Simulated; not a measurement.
# La2Fe2Pb2O2, LDA with spin-orbit coupling: a self-consistent calculation at fixed positions

Program: an electronic-structure code (development build), plane waves with its own PAW datasets. The cell is a known structure type with other elements put in, then strained and with its atoms displaced. It was generated, and needn't be a real material.

## Input

Lengths are in Å, energies in eV and positions fractional. Keys for the starting density, mixing and convergence are left out.

```yaml
crystal:
  lattice:
    - [4.186517, -0.085974, 0.052425]
    - [-0.085974, 4.264827, -0.070051]
    - [0.113557, -0.151737, 9.427367]
  atoms:
    - { symbol: La, position: [0.258135, 0.254674, 0.141832] }
    - { symbol: La, position: [0.73339, 0.75807, 0.857001] }
    - { symbol: Fe, position: [0.746153, 0.251482, 0.494548], spin: 4, spin_axis: [0.01204, -0.01609, 0.9998] }
    - { symbol: Fe, position: [0.251496, 0.736091, 0.50034], spin: -4, spin_axis: [0.01204, -0.01609, 0.9998] }
    - { symbol: Pb, position: [0.260677, 0.249076, 0.652545] }
    - { symbol: Pb, position: [0.752173, 0.748052, 0.347565] }
    - { symbol: O, position: [0.76267, 0.249828, 0.996463] }
    - { symbol: O, position: [0.23267, 0.745508, 0.000914] }
kpoints:
  mp_grid: { grid: [4, 4, 2], shift: [0.5, 0.0, 0.0] }
magnetization:
  noncollinear: true
  spin_orbit: true
scf:
  occupations: { method: fermi_dirac }
hamiltonian:
  pseudopotentials: { kind: paw_fr }
  xc: lda
basis:
  ecutwfc: 420
```

## Result

- Free energy: -45396.5374 eV per cell, -5674.5672 eV per atom (its zero depends on the PAW datasets)
- Energy extrapolated to zero smearing: -45396.4402 eV per cell
- Valence electrons: 94
- k-points at the start of the run: 32
- Spin: spinor wavefunctions
- Total spin moment of the cell: about (0.0, 0.0, 0.0) μB

Electrons near each atom are the smooth valence density's integral over a sphere (radii in Å: La 1.40, Fe 1.40, Pb 1.40, O 0.95). The spheres may overlap, only waves up to 11 Å⁻¹ are summed, and the values aren't ionic charges. The spin moments are the program's own, under a smooth weight round each atom that overlaps its neighbours', so an atom can show some of a neighbour's spin and they needn't add up to the total.

| Atom | Electrons | Spin moment (x, y, z), μB |
|---|---|---|
| La 1 | 8.13 | 0.00, 0.00, 0.00 |
| La 2 | 8.14 | 0.00, 0.00, 0.00 |
| Fe 3 | 15.65 | 0.50, 0.20, 1.98 |
| Fe 4 | 15.64 | -0.52, -0.22, -1.98 |
| Pb 5 | 12.42 | 0.00, 0.00, 0.00 |
| Pb 6 | 12.45 | 0.00, 0.00, 0.00 |
| O 7 | 5.58 | 0.00, 0.00, -0.01 |
| O 8 | 5.58 | 0.00, 0.00, 0.01 |

Long-wave Fourier components of the smooth valence density, as its integral over the cell times exp(-iG·r), in electrons:

| h k l | d, Å | Re | Im |
|---|---|---|---|
| 0 0 1 | 9.422 | -21.8 | -0.35 |
| 0 0 2 | 4.711 | 28.4 | 1.06 |
| 0 1 0 | 4.261 | -1.38 | -0.06 |
| 1 0 0 | 4.183 | -0.94 | 0.01 |
| 0 1 -1 | 3.929 | -4.98 | -0.51 |
| 1 0 1 | 3.857 | 8.01 | -0.88 |
| 0 1 1 | 3.837 | 7.41 | 0.50 |
| 1 0 -1 | 3.790 | -5.69 | 0.79 |
| 0 1 -2 | 3.211 | 21.4 | -0.28 |
| 1 0 2 | 3.165 | -23.7 | 0.29 |
| 0 0 3 | 3.140 | -6.51 | -1.00 |
| 0 1 2 | 3.111 | -23.1 | 0.14 |
| 1 0 -2 | 3.092 | 24.6 | -0.43 |
| 1 -1 0 | 3.047 | -8.69 | 0.52 |

This state isn't known to be the ground state.
